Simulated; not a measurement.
# Li4Te2, r2SCAN: a self-consistent calculation at fixed positions

Program: an electronic-structure code (development build), plane waves with its own PAW datasets. The cell is strained, with displaced atoms. It was generated, and needn't be a real material.

## Input

Lengths are in Å, energies in eV and positions fractional. Keys for the starting density, mixing and convergence are left out.

```yaml
crystal:
  lattice:
    - [-3.251764, -0.006528, 3.274671]
    - [3.228832, 0.009871, 3.251739]
    - [0.016399, 6.482535, 0.003343]
  atoms:
    - { symbol: Li, position: [0.014087, 0.515062, 0.241016] }
    - { symbol: Li, position: [0.481568, 0.005077, 0.74662] }
    - { symbol: Li, position: [0.005094, 0.522937, 0.746912] }
    - { symbol: Li, position: [0.517943, 0.023649, 0.226269] }
    - { symbol: Te, position: [0.017418, 0.006717, 0.005861] }
    - { symbol: Te, position: [0.475457, 0.482644, 0.499105] }
kpoints:
  mp_grid: { grid: [4, 4, 3], shift: [0.5, 0.5, 0.5] }
magnetization:
  spin_polarized: false
scf:
  occupations: { method: fermi_dirac }
  lower_state_search: "off"
hamiltonian:
  pseudopotentials: { kind: paw }
  xc: r2scan
basis:
  ecutwfc: 500
```

## Result

- Free energy: -14817.2238 eV per cell, -2469.5373 eV per atom (its zero depends on the PAW datasets)
- Energy extrapolated to zero smearing: -14817.2238 eV per cell
- Valence electrons: 44
- k-points at the start of the run: 24
- Spin: not polarised

Electrons near each atom are the smooth valence density's integral over a sphere (radii in Å: Li 1.40, Te 1.40). The spheres may overlap, only waves up to 11 Å⁻¹ are summed, and the values aren't ionic charges.

| Atom | Electrons |
|---|---|
| Li 1 | 2.65 |
| Li 2 | 2.62 |
| Li 3 | 2.61 |
| Li 4 | 2.65 |
| Te 5 | 14.29 |
| Te 6 | 14.27 |

Long-wave Fourier components of the smooth valence density, as the integral over the cell of the density times exp(-iG·r), in electrons:

| h k l | d, Å | Re | Im |
|---|---|---|---|
| 0 0 1 | 6.482 | 0.38 | -0.57 |
| 1 0 0 | 4.615 | 0.10 | -3.63 |
| 0 1 0 | 4.582 | 0.07 | -1.78 |
| 1 0 -1 | 3.765 | 21.8 | 0.91 |
| 1 0 1 | 3.754 | 22.4 | 0.17 |
| 0 1 1 | 3.749 | 22.2 | 0.42 |
| 0 1 -1 | 3.734 | 22.9 | 1.03 |
| 1 1 0 | 3.263 | 12.3 | 2.14 |
| 0 0 2 | 3.241 | 12.6 | -1.57 |
| 1 -1 0 | 3.240 | 12.6 | -0.80 |
| 1 1 1 | 2.916 | 0.52 | -4.15 |
| 1 1 -1 | 2.913 | -0.67 | -3.23 |
| 1 -1 -1 | 2.904 | -0.68 | -0.67 |
| 1 -1 1 | 2.893 | 0.07 | -1.41 |

This state isn't known to be the ground state.
